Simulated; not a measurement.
# Sb4As2S4, PBE: a self-consistent calculation at fixed positions

Program: an electronic-structure code (development build), plane waves with its own PAW datasets. The cell matches entry 9001702 of the Crystallography Open Database, at 1.039 times its volume per atom.

## Input

Lengths are in Å, energies in eV and positions fractional. Keys for the starting density, mixing and convergence are left out.

```yaml
crystal:
  lattice:
    - [0.0, 4.009777, 0.0]
    - [5.443938, -2.004889, 0.0]
    - [-0.047765, 2.004889, -11.441528]
  atoms:
    - { symbol: Sb, position: [0.9548, 0.7341, 0.8245] }
    - { symbol: Sb, position: [0.0452, 0.2659, 0.1755] }
    - { symbol: Sb, position: [0.8119, 0.2259, 0.6021] }
    - { symbol: Sb, position: [0.1881, 0.7741, 0.3979] }
    - { symbol: As, position: [0.3942, 0.7728, 0.9844] }
    - { symbol: As, position: [0.6058, 0.2272, 0.0156] }
    - { symbol: S, position: [0.2114, 0.1852, 0.7624] }
    - { symbol: S, position: [0.7886, 0.8148, 0.2376] }
    - { symbol: S, position: [0.5937, 0.779, 0.5916] }
    - { symbol: S, position: [0.4063, 0.221, 0.4084] }
kpoints:
  mp_grid: { grid: [5, 4, 2], shift: [0.0, 0.0, 0.5] }
magnetization:
  spin_polarized: false
scf:
  occupations: { method: fermi_dirac }
  lower_state_search: "off"
hamiltonian:
  pseudopotentials: { kind: paw }
  xc: pbe
basis:
  ecutwfc: 420
```

## Result

- Free energy: -39259.9592 eV per cell, -3925.9959 eV per atom (its zero depends on the PAW datasets)
- Energy extrapolated to zero smearing: -39259.9554 eV per cell
- Valence electrons: 114
- k-points at the start of the run: 20
- Spin: not polarised

Electrons near each atom are the smooth valence density's integral over a sphere (radii in Å: Sb 1.40, As 1.40, S 1.32). The spheres may overlap, only waves up to 11 Å⁻¹ are summed, and the values aren't ionic charges.

| Atom | Electrons |
|---|---|
| Sb 1 | 12.98 |
| Sb 2 | 12.98 |
| Sb 3 | 12.90 |
| Sb 4 | 12.90 |
| As 5 | 13.95 |
| As 6 | 13.95 |
| S 7 | 5.23 |
| S 8 | 5.23 |
| S 9 | 5.26 |
| S 10 | 5.26 |

Long-wave Fourier components of the smooth valence density, as its integral over the cell times exp(-iG·r), in electrons:

| h k l | d, Å | Re | Im |
|---|---|---|---|
| 0 0 1 | 11.441 | 10.2 | 0.00 |
| 0 0 2 | 5.721 | 12.5 | 0.00 |
| 0 1 0 | 5.444 | 10.3 | 0.00 |
| 0 1 -1 | 4.924 | 4.82 | 0.00 |
| 0 1 1 | 4.908 | -7.68 | 0.00 |
| 0 1 -2 | 3.952 | 36.9 | 0.00 |
| 0 1 2 | 3.936 | -30.6 | 0.00 |
| 0 0 3 | 3.814 | 7.98 | 0.00 |
| 1 -1 1 | 3.714 | 5.57 | 0.00 |
| 1 0 0 | 3.714 | 5.57 | 0.00 |
| 1 -1 0 | 3.712 | -20.5 | 0.00 |
| 1 0 1 | 3.712 | -20.5 | 0.00 |
| 1 -1 2 | 3.376 | 0.07 | 0.00 |
| 1 0 -1 | 3.376 | 0.07 | 0.00 |

This state isn't known to be the ground state.
